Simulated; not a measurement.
# Rh2SnAs, PBE0: a self-consistent calculation at fixed positions

Program: an electronic-structure code (development build), plane waves with its own PAW datasets. The cell is a known structure type with other elements put in, then strained and with its atoms displaced. It was generated, and needn't be a real material.

## Input

Lengths are in Å, energies in eV and positions fractional. Keys for the starting density, mixing and convergence are left out.

```yaml
crystal:
  lattice:
    - [-0.016321, 3.18209, 3.201233]
    - [3.240073, -0.016794, 3.201706]
    - [3.281756, 3.224246, -0.058477]
  atoms:
    - { symbol: Rh, position: [0.237541, 0.244138, 0.257526], spin: 1.0 }
    - { symbol: Rh, position: [0.757681, 0.754289, 0.738686], spin: 1.0 }
    - { symbol: Sn, position: [0.501245, 0.50434, 0.48761] }
    - { symbol: As, position: [0.996678, 0.018858, 0.004644] }
kpoints:
  mp_grid: { grid: [5, 5, 5], shift: [0, 0, 0] }
magnetization:
  spin_polarized: true
scf:
  occupations: { method: gaussian, width: 0.0526 }
hamiltonian:
  pseudopotentials: { kind: paw }
  xc: pbe0
basis:
  ecutwfc: 420
```

## Result

- Free energy: -23694.0085 eV per cell, -5923.5021 eV per atom (its zero depends on the PAW datasets)
- Energy extrapolated to zero smearing: -23694.0085 eV per cell
- Valence electrons: 63
- k-points at the start of the run: 63
- Spin: collinear
- Total spin moment of the cell: about 1.2 μB

Electrons near each atom are the smooth valence density's integral over a sphere (radii in Å: Rh 1.40, Sn 1.40, As 1.40). The spheres may overlap, only waves up to 11 Å⁻¹ are summed, and the values aren't ionic charges. The spin moments are the program's own, from other spheres that don't overlap.

| Atom | Electrons | Spin moment, μB |
|---|---|---|
| Rh 1 | 16.25 | 0.55 |
| Rh 2 | 16.24 | 0.55 |
| Sn 3 | 12.32 | 0.01 |
| As 4 | 13.91 | 0.10 |

Long-wave Fourier components of the smooth valence density, as its integral over the cell times exp(-iG·r), in electrons:

| h k l | d, Å | Re | Im |
|---|---|---|---|
| 0 0 1 | 3.792 | 0.23 | -1.10 |
| 0 1 0 | 3.728 | 2.46 | -1.07 |
| 1 0 0 | 3.727 | 3.32 | 0.33 |
| 1 1 1 | 3.702 | 0.75 | -1.85 |
| 0 1 1 | 3.269 | -3.85 | -1.50 |
| 1 1 0 | 3.230 | -3.68 | -1.79 |
| 1 0 1 | 3.211 | -3.72 | -0.10 |
| 1 0 -1 | 2.318 | 30.7 | -0.08 |
| 1 1 2 | 2.299 | 30.4 | 0.21 |
| 0 1 -1 | 2.298 | 30.5 | -1.48 |
| 1 -1 0 | 2.282 | 30.2 | 1.39 |
| 1 2 1 | 2.277 | 29.9 | -1.25 |
| 2 1 1 | 2.257 | 29.8 | 0.13 |
| 0 1 2 | 1.983 | 2.96 | -1.87 |

This state isn't known to be the ground state.
